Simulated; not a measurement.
# W, RPBE: a self-consistent calculation at fixed positions

Program: an electronic-structure code (development build), plane waves with its own PAW datasets. The cell matches entry 9006512 of the Crystallography Open Database, at 1.005 times its volume per atom.

## Input

Lengths are in Å, energies in eV and positions fractional. Keys for the starting density, mixing and convergence are left out.

```yaml
crystal:
  lattice:
    - [-1.61761839, 1.61761839, 1.61761839]
    - [1.61761839, -1.61761839, 1.61761839]
    - [1.61761839, 1.61761839, -1.61761839]
  atoms:
    - { symbol: W, position: [0.0, 0.0, 0.0] }
kpoints:
  mp_grid: { grid: [8, 8, 8], shift: [0.5, 0.5, 0.5] }
magnetization:
  spin_polarized: false
scf:
  occupations: { method: fermi_dirac }
  lower_state_search: "off"
hamiltonian:
  pseudopotentials: { kind: paw }
  xc: rpbe
basis:
  ecutwfc: 420
```

## Result

- Free energy: -10397.5444 eV per cell, -10397.5444 eV per atom (its zero depends on the PAW datasets)
- Energy extrapolated to zero smearing: -10397.5334 eV per cell
- Valence electrons: 14
- k-points at the start of the run: 26
- Spin: not polarised

Electrons near each atom are the smooth valence density's integral over a sphere (radii in Å: W 1.40). The spheres may overlap, only waves up to 11 Å⁻¹ are summed, and the values aren't ionic charges.

| Atom | Electrons |
|---|---|
| W 1 | 12.48 |

Long-wave Fourier components of the smooth valence density, as its integral over the cell times exp(-iG·r), in electrons:

| h k l | d, Å | Re | Im |
|---|---|---|---|
| 0 0 1 | 2.288 | 4.95 | 0.00 |
| 0 1 0 | 2.288 | 4.95 | 0.00 |
| 0 1 -1 | 2.288 | 4.95 | 0.00 |
| 1 0 0 | 2.288 | 4.95 | 0.00 |
| 1 0 -1 | 2.288 | 4.95 | 0.00 |
| 1 -1 0 | 2.288 | 4.95 | 0.00 |
| 1 1 -1 | 1.618 | 2.29 | 0.00 |
| 1 -1 1 | 1.618 | 2.29 | 0.00 |
| 1 -1 -1 | 1.618 | 2.29 | 0.00 |
| 0 1 1 | 1.321 | 1.13 | 0.00 |
| 0 1 -2 | 1.321 | 1.13 | 0.00 |
| 0 2 -1 | 1.321 | 1.13 | 0.00 |
| 1 0 1 | 1.321 | 1.13 | 0.00 |
| 1 0 -2 | 1.321 | 1.13 | 0.00 |

This state isn't known to be the ground state.
